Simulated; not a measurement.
# O2PH2, r2SCAN: a self-consistent calculation at fixed positions

Program: an electronic-structure code (development build), plane waves with its own PAW datasets. The system is an isolated atom, molecule or cluster in a periodic box.

## Input

Lengths are in Å, energies in eV and positions fractional. Keys for the starting density, mixing and convergence are left out.

```yaml
crystal:
  lattice:
    - [12.506706, 0.0, 0.0]
    - [0.0, 11.889914, 0.0]
    - [0.0, 0.0, 11.362324]
  atoms:
    - { symbol: O, position: [0.383051303, 0.491153711, 0.438806521], spin: 1.0 }
    - { symbol: O, position: [0.442198594, 0.566574142, 0.493493776], spin: 0.0 }
    - { symbol: P, position: [0.575758652, 0.531374365, 0.459859618], spin: 0.0 }
    - { symbol: H, position: [0.568891824, 0.424208488, 0.49614323], spin: 0.0 }
    - { symbol: H, position: [0.616948697, 0.575791512, 0.561193479], spin: 0.0 }
kpoints:
  mp_grid: { grid: [1, 1, 1], shift: [0.0, 0.0, 0.0] }
magnetization:
  spin_polarized: true
scf:
  occupations: { method: gaussian, width: 0.0512 }
hamiltonian:
  pseudopotentials: { kind: paw }
  xc: r2scan
basis:
  ecutwfc: 500
```

## Result

- Free energy: -1922.3419 eV per cell, -384.4684 eV per atom (its zero depends on the PAW datasets)
- Energy extrapolated to zero smearing: -1922.3419 eV per cell
- Valence electrons: 19
- k-points at the start of the run: 1
- Spin: collinear
- Total spin moment of the cell: about 1.0 μB

Electrons near each atom are the smooth valence density's integral over a sphere (radii in Å: O 0.95, P 1.39, H 0.66). The spheres may overlap, only waves up to 11 Å⁻¹ are summed, and the values aren't ionic charges. The spin moments are the program's own, from other spheres that don't overlap.

| Atom | Electrons | Spin moment, μB |
|---|---|---|
| O 1 | 5.71 | 0.40 |
| O 2 | 5.89 | 0.22 |
| P 3 | 5.34 | 0.00 |
| H 4 | 0.81 | 0.01 |
| H 5 | 0.79 | 0.00 |

Long-wave Fourier components of the smooth valence density, as its integral over the cell times exp(-iG·r), in electrons:

| h k l | d, Å | Re | Im |
|---|---|---|---|
| 1 0 0 | 12.507 | -15.6 | -3.01 |
| 0 1 0 | 11.890 | -17.5 | 2.98 |
| 0 0 1 | 11.362 | -17.6 | -3.33 |
| 1 1 0 | 8.617 | 14.5 | 0.34 |
| 1 -1 0 | 8.617 | 14.3 | 5.62 |
| 1 0 1 | 8.410 | 13.3 | 5.46 |
| 1 0 -1 | 8.410 | 15.7 | 0.28 |
| 0 1 1 | 8.215 | 16.2 | 0.37 |
| 0 1 -1 | 8.215 | 16.2 | -6.02 |
| 1 1 1 | 6.866 | -12.3 | -2.73 |
| 1 1 -1 | 6.866 | -14.7 | 2.08 |
| 1 -1 1 | 6.866 | -11.9 | -7.86 |
| 1 -1 -1 | 6.866 | -14.4 | -2.80 |
| 2 0 0 | 6.253 | 7.54 | 4.57 |

This state isn't known to be the ground state.
